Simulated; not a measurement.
# Cu2As2Ru2, a composed functional: a self-consistent calculation at fixed positions

Program: an electronic-structure code (development build), plane waves with its own PAW datasets. The cell is a known structure type with other elements put in, then strained and with its atoms displaced. It was generated, and needn't be a real material.

## Input

Lengths are in Å, energies in eV and positions fractional. Keys for the starting density, mixing and convergence are left out.

```yaml
crystal:
  lattice:
    - [3.934472, -0.05183, 0.018765]
    - [-0.05183, 3.821732, -0.017908]
    - [0.029552, -0.028202, 6.206207]
  atoms:
    - { symbol: Cu, position: [0.031096, 0.999678, 0.009385], spin: 1.0 }
    - { symbol: Cu, position: [0.52157, 0.474186, 0.005111], spin: 1.0 }
    - { symbol: As, position: [0.494353, 0.994585, 0.680399] }
    - { symbol: As, position: [0.003109, 0.528671, 0.345934] }
    - { symbol: Ru, position: [0.504106, 0.999275, 0.253131], spin: 2.0 }
    - { symbol: Ru, position: [0.993593, 0.504487, 0.739168], spin: 2.0 }
kpoints:
  mp_grid: { grid: [5, 5, 3], shift: [0, 0, 0] }
magnetization:
  spin_polarized: true
scf:
  occupations: { method: fermi_dirac }
hamiltonian:
  pseudopotentials: { kind: paw }
  xc:
    exchange: pbe
    correlation: pbe
    exx: { coeff: 0.318, omega: 0.303 }
basis:
  ecutwfc: 420
```

## Result

- Free energy: -34722.4814 eV per cell, -5787.0802 eV per atom (its zero depends on the PAW datasets)
- Energy extrapolated to zero smearing: -34722.4511 eV per cell
- Valence electrons: 100
- k-points at the start of the run: 38
- Spin: collinear
- Total spin moment of the cell: about 3.1 μB

Electrons near each atom are the smooth valence density's integral over a sphere (radii in Å: Cu 1.40, As 1.40, Ru 1.40). The spheres may overlap, only waves up to 11 Å⁻¹ are summed, and the values aren't ionic charges. The spin moments are the program's own, from other spheres that don't overlap.

| Atom | Electrons | Spin moment, μB |
|---|---|---|
| Cu 1 | 18.87 | 0.08 |
| Cu 2 | 18.88 | 0.08 |
| As 3 | 13.98 | -0.05 |
| As 4 | 13.99 | -0.04 |
| Ru 5 | 15.14 | 1.38 |
| Ru 6 | 15.19 | 1.30 |

Long-wave Fourier components of the smooth valence density, as its integral over the cell times exp(-iG·r), in electrons:

| h k l | d, Å | Re | Im |
|---|---|---|---|
| 0 0 1 | 6.206 | 20.9 | -0.55 |
| 1 0 0 | 3.933 | -0.16 | -0.81 |
| 0 1 0 | 3.821 | 0.40 | 0.28 |
| 1 0 1 | 3.336 | -2.32 | 1.60 |
| 1 0 -1 | 3.308 | -2.11 | -2.86 |
| 0 1 -1 | 3.267 | 1.21 | -0.57 |
| 0 1 1 | 3.240 | 3.01 | -6.68 |
| 0 0 2 | 3.103 | -0.29 | -2.00 |
| 1 -1 0 | 2.778 | -9.48 | -8.79 |
| 1 1 0 | 2.705 | -8.27 | -1.04 |
| 1 -1 1 | 2.548 | 34.9 | -7.76 |
| 1 -1 -1 | 2.523 | 35.9 | -3.75 |
| 1 1 1 | 2.479 | 37.5 | -4.93 |
| 1 1 -1 | 2.479 | 33.4 | -0.89 |

This state isn't known to be the ground state.
